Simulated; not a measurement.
# Sm2Se2, a composed functional: a self-consistent calculation at fixed positions

Program: an electronic-structure code (development build), plane waves with its own PAW datasets. The cell is a known structure type with other elements put in, at an estimated volume. It was generated, and needn't be a real material.

## Input

Lengths are in Å, energies in eV and positions fractional. Keys for the starting density, mixing and convergence are left out.

```yaml
crystal:
  lattice:
    - [0.0, 3.034875, 3.034875]
    - [3.034875, 0.0, 3.034875]
    - [6.06975, 6.06975, 0.0]
  atoms:
    - { symbol: Sm, position: [0.5, 0.5, 0.25], spin: 5.0 }
    - { symbol: Sm, position: [0.5, 0.5, 0.75], spin: 5.0 }
    - { symbol: Se, position: [0.0, 0.0, 0.0] }
    - { symbol: Se, position: [0.0, 0.0, 0.5] }
kpoints:
  mp_grid: { grid: [5, 5, 3], shift: [0.0, 0.0, 0.5] }
magnetization:
  spin_polarized: true
scf:
  occupations: { method: fermi_dirac }
hamiltonian:
  pseudopotentials: { kind: paw }
  xc: { exchange: r2scan, correlation: pbesol }
basis:
  ecutwfc: 500
```

## Result

- Free energy: -27515.3407 eV per cell, -6878.8352 eV per atom (its zero depends on the PAW datasets)
- Energy extrapolated to zero smearing: -27515.2808 eV per cell
- Valence electrons: 64
- k-points at the start of the run: 24
- Spin: collinear
- Total spin moment of the cell: about 11.8 μB

Electrons near each atom are the smooth valence density's integral over a sphere (radii in Å: Sm 1.40, Se 1.40). The spheres may overlap, only waves up to 11 Å⁻¹ are summed, and the values aren't ionic charges. The spin moments are the program's own, from other spheres that don't overlap.

| Atom | Electrons | Spin moment, μB |
|---|---|---|
| Sm 1 | 13.73 | 5.73 |
| Sm 2 | 13.73 | 5.73 |
| Se 3 | 15.21 | -0.06 |
| Se 4 | 15.21 | -0.06 |

Long-wave Fourier components of the smooth valence density, as its integral over the cell times exp(-iG·r), in electrons:

| h k l | d, Å | Re | Im |
|---|---|---|---|
| 0 0 2 | 3.504 | 4.07 | 0.00 |
| 0 1 0 | 3.504 | 4.07 | 0.00 |
| 1 0 0 | 3.504 | 4.07 | 0.00 |
| 1 1 2 | 3.504 | 4.07 | 0.00 |
| 0 1 2 | 3.035 | 39.9 | 0.00 |
| 1 0 2 | 3.035 | 39.9 | 0.00 |
| 1 1 0 | 3.035 | 39.9 | 0.00 |
| 1 2 2 | 2.146 | 28.3 | 0.00 |
| 2 1 2 | 2.146 | 28.3 | 0.00 |
| 0 1 -2 | 2.146 | 28.3 | 0.00 |
| 1 0 -2 | 2.146 | 28.3 | 0.00 |
| 1 1 4 | 2.146 | 28.3 | 0.00 |
| 1 -1 0 | 2.146 | 28.3 | 0.00 |
| 0 1 4 | 1.830 | 5.12 | 0.00 |

This state isn't known to be the ground state. An open f shell has many self-consistent states, and a run often ends in a higher one.
